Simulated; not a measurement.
# Pb4Ti2O10, a composed functional: a self-consistent calculation at fixed positions

Program: an electronic-structure code (development build), plane waves with its own PAW datasets. The cell is a known structure type with other elements put in, at an estimated volume. It was generated, and needn't be a real material.

## Input

Lengths are in Å, energies in eV and positions fractional. Keys for the starting density, mixing and convergence are left out.

```yaml
crystal:
  lattice:
    - [0.0, 5.78092793, 0.0]
    - [7.10579898, -2.89046446, 0.0]
    - [2.99723512, 0.0, -6.67911428]
  atoms:
    - { symbol: Pb, position: [0.13713, 0.27426, 0.88553] }
    - { symbol: Pb, position: [0.86287, 0.72574, 0.11447] }
    - { symbol: Pb, position: [0.5135, 0.027, 0.74372] }
    - { symbol: Pb, position: [0.4865, 0.973, 0.25628] }
    - { symbol: Ti, position: [0.83103, 0.66206, 0.65939] }
    - { symbol: Ti, position: [0.16897, 0.33794, 0.34061] }
    - { symbol: O, position: [0.0859, 0.1718, 0.6001] }
    - { symbol: O, position: [0.9141, 0.8282, 0.3999] }
    - { symbol: O, position: [0.0953, 0.7056, 0.7818] }
    - { symbol: O, position: [0.3897, 0.2944, 0.2182] }
    - { symbol: O, position: [0.9047, 0.2944, 0.2182] }
    - { symbol: O, position: [0.6103, 0.7056, 0.7818] }
    - { symbol: O, position: [0.7009, 0.4018, 0.6931] }
    - { symbol: O, position: [0.2991, 0.5982, 0.3069] }
    - { symbol: O, position: [0.255, 0.0, 0.0] }
    - { symbol: O, position: [0.745, 0.0, 0.0] }
kpoints:
  mp_grid: { grid: [4, 3, 3], shift: [0.0, 0.5, 0.0] }
magnetization:
  spin_polarized: false
scf:
  occupations: { method: fermi_dirac, width: 0.1417 }
  lower_state_search: "off"
hamiltonian:
  pseudopotentials: { kind: paw }
  xc: { exchange: { pbe: 0.26, b88: 0.74 }, correlation: pbesol }
basis:
  ecutwfc: 420
```

## Result

- Free energy: -58530.0907 eV per cell, -3658.1307 eV per atom (its zero depends on the PAW datasets)
- Energy extrapolated to zero smearing: -58529.6586 eV per cell
- Valence electrons: 140
- k-points at the start of the run: 19
- Spin: not polarised

Electrons near each atom are the smooth valence density's integral over a sphere (radii in Å: Pb 1.40, Ti 1.40, O 0.95). The spheres may overlap, only waves up to 11 Å⁻¹ are summed, and the values aren't ionic charges.

| Atom | Electrons |
|---|---|
| Pb 1 | 11.79 |
| Pb 2 | 11.79 |
| Pb 3 | 11.79 |
| Pb 4 | 11.79 |
| Ti 5 | 13.13 |
| Ti 6 | 13.13 |
| O 7 | 5.60 |
| O 8 | 5.60 |
| O 9 | 5.59 |
| O 10 | 5.59 |
| O 11 | 5.59 |
| O 12 | 5.59 |
| O 13 | 5.61 |
| O 14 | 5.61 |
| O 15 | 5.61 |
| O 16 | 5.61 |

Long-wave Fourier components of the smooth valence density, as its integral over the cell times exp(-iG·r), in electrons:

| h k l | d, Å | Re | Im |
|---|---|---|---|
| 0 0 1 | 6.679 | 8.33 | 0.00 |
| 0 1 0 | 6.483 | 9.76 | 0.00 |
| 0 1 1 | 6.052 | 6.00 | 0.00 |
| 1 0 0 | 5.280 | 8.43 | 0.00 |
| 1 -1 0 | 5.280 | 8.43 | 0.00 |
| 1 0 1 | 4.525 | -12.9 | 0.00 |
| 1 -1 -1 | 4.525 | -12.9 | 0.00 |
| 0 1 -1 | 3.919 | 15.6 | 0.00 |
| 1 -1 1 | 3.842 | 10.7 | 0.00 |
| 1 0 -1 | 3.842 | 10.7 | 0.00 |
| 0 1 2 | 3.636 | 18.6 | 0.00 |
| 1 -2 -1 | 3.592 | 8.84 | 0.00 |
| 1 1 1 | 3.592 | 8.84 | 0.00 |
| 0 2 1 | 3.541 | 21.5 | 0.00 |

This state isn't known to be the ground state.
